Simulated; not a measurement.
# In4Ga2Bi2, PBE: a self-consistent calculation at fixed positions

Program: an electronic-structure code (development build), plane waves with its own PAW datasets. The cell is a known structure type with other elements put in, at an estimated volume. It was generated, and needn't be a real material.

## Input

Lengths are in Å, energies in eV and positions fractional. Keys for the starting density, mixing and convergence are left out.

```yaml
crystal:
  lattice:
    - [4.427611, 4.418238, 0.0]
    - [4.427611, -4.418238, 0.0]
    - [4.262613, 0.0, -5.37423]
  atoms:
    - { symbol: In, position: [0.998, 0.68, 0.773] }
    - { symbol: In, position: [0.68, 0.998, 0.273] }
    - { symbol: Ga, position: [0.6173, 0.3747, 0.989] }
    - { symbol: Ga, position: [0.3747, 0.6173, 0.489] }
    - { symbol: In, position: [0.511, 0.275, 0.713] }
    - { symbol: In, position: [0.275, 0.511, 0.213] }
    - { symbol: Bi, position: [0.0947, 0.9053, 0.0] }
    - { symbol: Bi, position: [0.9053, 0.0947, 0.5] }
kpoints:
  mp_grid: { grid: [4, 4, 4], shift: [0.0, 0.0, 0.0] }
magnetization:
  spin_polarized: false
scf:
  occupations: { method: methfessel_paxton, width: 0.0468 }
  lower_state_search: "off"
hamiltonian:
  pseudopotentials: { kind: paw }
  xc: pbe
basis:
  ecutwfc: 420
```

## Result

- Free energy: -54746.2198 eV per cell, -6843.2775 eV per atom (its zero depends on the PAW datasets)
- Energy extrapolated to zero smearing: -54746.2194 eV per cell
- Valence electrons: 108
- k-points at the start of the run: 24
- Spin: not polarised

Electrons near each atom are the smooth valence density's integral over a sphere (radii in Å: In 1.40, Ga 1.40, Bi 1.40). The spheres may overlap, only waves up to 11 Å⁻¹ are summed, and the values aren't ionic charges.

| Atom | Electrons |
|---|---|
| In 1 | 11.76 |
| In 2 | 11.76 |
| Ga 3 | 12.34 |
| Ga 4 | 12.34 |
| In 5 | 11.69 |
| In 6 | 11.69 |
| Bi 7 | 13.07 |
| Bi 8 | 13.07 |

Long-wave Fourier components of the smooth valence density, as its integral over the cell times exp(-iG·r), in electrons:

| h k l | d, Å | Re | Im |
|---|---|---|---|
| 0 1 0 | 5.457 | -2.84 | -0.42 |
| 1 0 0 | 5.457 | -2.84 | -0.42 |
| 0 1 1 | 5.355 | -1.22 | -4.63 |
| 1 0 1 | 5.355 | 1.22 | 4.63 |
| 1 -1 0 | 4.418 | 2.65 | 0.00 |
| 1 1 0 | 3.469 | 34.2 | 32.7 |
| 1 -1 1 | 3.413 | 32.6 | -34.4 |
| 1 -1 -1 | 3.413 | -32.6 | -34.4 |
| 1 1 2 | 3.366 | 43.3 | -28.9 |
| 0 1 -1 | 3.138 | -4.81 | 3.99 |
| 1 0 -1 | 3.138 | 4.81 | -3.99 |
| 0 2 1 | 3.127 | 2.19 | 4.62 |
| 2 0 1 | 3.127 | -2.19 | -4.62 |
| 0 1 2 | 3.080 | -1.19 | 2.65 |

This state isn't known to be the ground state.
